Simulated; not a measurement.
# La2SbAu, PBE: a self-consistent calculation at fixed positions

Program: an electronic-structure code (development build), plane waves with its own PAW datasets. The cell is a known structure type with other elements put in, then strained and with its atoms displaced. It was generated, and needn't be a real material.

## Input

Lengths are in Å, energies in eV and positions fractional. Keys for the starting density, mixing and convergence are left out.

```yaml
crystal:
  lattice:
    - [0.073759, 3.834168, 3.628649]
    - [4.014777, -0.118847, 3.821256]
    - [3.721226, 3.733223, 0.174704]
  atoms:
    - { symbol: La, position: [0.306712, 0.259988, 0.232679] }
    - { symbol: La, position: [0.518248, 0.506607, 0.48068] }
    - { symbol: Sb, position: [0.038953, 0.042396, 0.950288] }
    - { symbol: Au, position: [0.781119, 0.736277, 0.74535] }
kpoints:
  mp_grid: { grid: [4, 4, 4], shift: [0.5, 0.5, 0.0] }
magnetization:
  spin_polarized: false
scf:
  occupations: { method: fermi_dirac }
  lower_state_search: "off"
hamiltonian:
  pseudopotentials: { kind: paw }
  xc: pbe
basis:
  ecutwfc: 420
```

## Result

- Free energy: -32135.3274 eV per cell, -8033.8319 eV per atom (its zero depends on the PAW datasets)
- Energy extrapolated to zero smearing: -32135.2556 eV per cell
- Valence electrons: 56
- k-points at the start of the run: 32
- Spin: not polarised

Electrons near each atom are the smooth valence density's integral over a sphere (radii in Å: La 1.40, Sb 1.40, Au 1.40). The spheres may overlap, only waves up to 11 Å⁻¹ are summed, and the values aren't ionic charges.

| Atom | Electrons |
|---|---|
| La 1 | 8.44 |
| La 2 | 8.35 |
| Sb 3 | 13.15 |
| Au 4 | 17.79 |

Long-wave Fourier components of the smooth valence density, as its integral over the cell times exp(-iG·r), in electrons:

| h k l | d, Å | Re | Im |
|---|---|---|---|
| 0 1 0 | 4.579 | 2.70 | 5.62 |
| 1 1 1 | 4.402 | 5.51 | -10.8 |
| 1 0 0 | 4.271 | 5.26 | 6.54 |
| 0 0 1 | 4.128 | 4.72 | 11.2 |
| 1 0 1 | 3.838 | -3.09 | 4.53 |
| 0 1 1 | 3.812 | -3.35 | -0.92 |
| 1 1 0 | 3.625 | -4.16 | -2.15 |
| 1 -1 0 | 2.785 | 25.6 | -4.13 |
| 1 2 1 | 2.766 | 24.8 | -5.15 |
| 0 1 -1 | 2.636 | 23.0 | -4.73 |
| 2 1 1 | 2.635 | 22.5 | -8.54 |
| 1 1 2 | 2.631 | 24.0 | 0.01 |
| 1 0 -1 | 2.507 | 20.9 | -7.96 |
| 0 2 1 | 2.395 | 6.38 | -8.16 |

This state isn't known to be the ground state.
